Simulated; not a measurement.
# Zr6Al2Fe, PBE: a self-consistent calculation at fixed positions

Program: an electronic-structure code (development build), plane waves with its own PAW datasets. The cell is a slab in vacuum. It was generated, and needn't be a real material.

## Input

Lengths are in Å, energies in eV and positions fractional. Keys for the starting density, mixing and convergence are left out.

```yaml
crystal:
  lattice:
    - [3.384419, 0.0, 0.0]
    - [0.223267, 8.147635, 0.0]
    - [0.0, 0.0, 22.0364904]
  atoms:
    - { symbol: Zr, position: [0.507783, 0.197538, 0.3914722] }
    - { symbol: Zr, position: [0.476206, 0.30424, 0.61427615] }
    - { symbol: Zr, position: [0.501067, 0.815613, 0.4748267] }
    - { symbol: Al, position: [0.463445, 0.936727, 0.59229379] }
    - { symbol: Al, position: [0.427677, 0.458454, 0.4910281] }
    - { symbol: Fe, position: [0.954908, 0.953764, 0.40001353] }
    - { symbol: Zr, position: [0.009929, 0.528498, 0.38572385] }
    - { symbol: Zr, position: [0.972005, 0.158014, 0.5134268] }
    - { symbol: Zr, position: [0.953402, 0.62127, 0.56895345] }
kpoints:
  mp_grid: { grid: [5, 3, 1], shift: [0.0, 0.5, 0.0] }
magnetization:
  spin_polarized: false
scf:
  occupations: { method: methfessel_paxton, width: 0.2835 }
  lower_state_search: "off"
hamiltonian:
  pseudopotentials: { kind: paw }
  xc: pbe
efield:
  axis: 3
  dipole_correction: true
  amplitude: 0.297
basis:
  ecutwfc: 420
```

## Result

- Free energy: -30654.0643 eV per cell, -3406.0071 eV per atom (its zero depends on the PAW datasets)
- Energy extrapolated to zero smearing: -30654.0595 eV per cell
- Valence electrons: 94
- k-points at the start of the run: 8
- Spin: not polarised

Electrons near each atom are the smooth valence density's integral over a sphere (radii in Å: Zr 1.40, Al 1.40, Fe 1.40). The spheres may overlap, only waves up to 11 Å⁻¹ are summed, and the values aren't ionic charges.

| Atom | Electrons |
|---|---|
| Zr 1 | 10.05 |
| Zr 2 | 9.97 |
| Zr 3 | 10.10 |
| Al 4 | 1.96 |
| Al 5 | 2.31 |
| Fe 6 | 15.65 |
| Zr 7 | 9.89 |
| Zr 8 | 10.01 |
| Zr 9 | 10.01 |

Long-wave Fourier components of the smooth valence density, as its integral over the cell times exp(-iG·r), in electrons:

| h k l | d, Å | Re | Im |
|---|---|---|---|
| 0 0 1 | 22.037 | -79.3 | -11.3 |
| 0 0 2 | 11.018 | 43.2 | 16.7 |
| 0 1 0 | 8.148 | 6.27 | -5.36 |
| 0 1 1 | 7.642 | -3.85 | -5.43 |
| 0 1 -1 | 7.642 | -8.98 | 11.1 |
| 0 0 3 | 7.346 | -3.53 | -13.8 |
| 0 1 2 | 6.551 | 2.45 | 17.0 |
| 0 1 -2 | 6.551 | 10.4 | -11.2 |
| 0 0 4 | 5.509 | -22.7 | 4.42 |
| 0 1 3 | 5.456 | -1.75 | -23.5 |
| 0 1 -3 | 5.456 | -9.29 | 7.86 |
| 0 1 4 | 4.564 | 1.05 | 21.1 |
| 0 1 -4 | 4.564 | 5.97 | -4.15 |
| 0 0 5 | 4.407 | 28.1 | 6.52 |

This state isn't known to be the ground state.
